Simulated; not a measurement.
# Au2Br6Cs2, BLYP: a self-consistent calculation at fixed positions

Program: an electronic-structure code (development build), plane waves with its own PAW datasets. The cell is strained, with displaced atoms. It was generated, and needn't be a real material.

## Input

Lengths are in Å, energies in eV and positions fractional. Keys for the starting density, mixing and convergence are left out.

```yaml
crystal:
  lattice:
    - [0.035403, 7.949321, 0.054688]
    - [7.599102, 0.035403, 0.056642]
    - [3.775979, 3.952512, -5.419016]
  atoms:
    - { symbol: Au, position: [0.989529, 0.000883, 0.013497] }
    - { symbol: Au, position: [0.493201, 0.497436, 0.014373] }
    - { symbol: Br, position: [0.215532, 0.210192, 0.990988] }
    - { symbol: Br, position: [0.198099, 0.774218, 0.013144] }
    - { symbol: Br, position: [0.769042, 0.752443, 0.012442] }
    - { symbol: Br, position: [0.788009, 0.224858, 0.979914] }
    - { symbol: Br, position: [0.712353, 0.70712, 0.575196] }
    - { symbol: Br, position: [0.278333, 0.284007, 0.444465] }
    - { symbol: Cs, position: [0.724742, 0.24312, 0.512348] }
    - { symbol: Cs, position: [0.252622, 0.73948, 0.509155] }
kpoints:
  mp_grid: { grid: [3, 3, 4], shift: [0.0, 0.5, 0.0] }
magnetization:
  spin_polarized: false
scf:
  occupations: { method: fermi_dirac }
  lower_state_search: "off"
hamiltonian:
  pseudopotentials: { kind: paw }
  xc: blyp
basis:
  ecutwfc: 420
```

## Result

- Free energy: -54507.6163 eV per cell, -5450.7616 eV per atom (its zero depends on the PAW datasets)
- Energy extrapolated to zero smearing: -54507.6150 eV per cell
- Valence electrons: 98
- k-points at the start of the run: 19
- Spin: not polarised

Electrons near each atom are the smooth valence density's integral over a sphere (radii in Å: Au 1.40, Br 1.40, Cs 1.40). The spheres may overlap, only waves up to 11 Å⁻¹ are summed, and the values aren't ionic charges.

| Atom | Electrons |
|---|---|
| Au 1 | 18.12 |
| Au 2 | 17.90 |
| Br 3 | 6.24 |
| Br 4 | 6.17 |
| Br 5 | 6.07 |
| Br 6 | 6.21 |
| Br 7 | 6.17 |
| Br 8 | 6.21 |
| Cs 9 | 6.67 |
| Cs 10 | 6.67 |

Long-wave Fourier components of the smooth valence density, as its integral over the cell times exp(-iG·r), in electrons:

| h k l | d, Å | Re | Im |
|---|---|---|---|
| 1 0 0 | 6.475 | 1.49 | 0.48 |
| 1 0 1 | 6.389 | 3.37 | 0.82 |
| 0 1 0 | 6.286 | 0.27 | -0.24 |
| 0 1 1 | 6.199 | 3.43 | 0.15 |
| 1 1 1 | 5.517 | 31.7 | -2.49 |
| 0 0 1 | 5.474 | 31.4 | -1.26 |
| 1 -1 0 | 5.468 | 31.7 | 0.26 |
| 2 0 1 | 3.974 | 30.5 | -0.24 |
| 1 1 0 | 3.926 | 29.8 | 1.45 |
| 1 -1 1 | 3.871 | 29.6 | -2.22 |
| 1 -1 -1 | 3.866 | 29.8 | 3.46 |
| 1 1 2 | 3.846 | 29.5 | -3.12 |
| 0 2 1 | 3.799 | 29.4 | -3.69 |
| 2 1 1 | 3.383 | -2.11 | -0.01 |

This state isn't known to be the ground state.
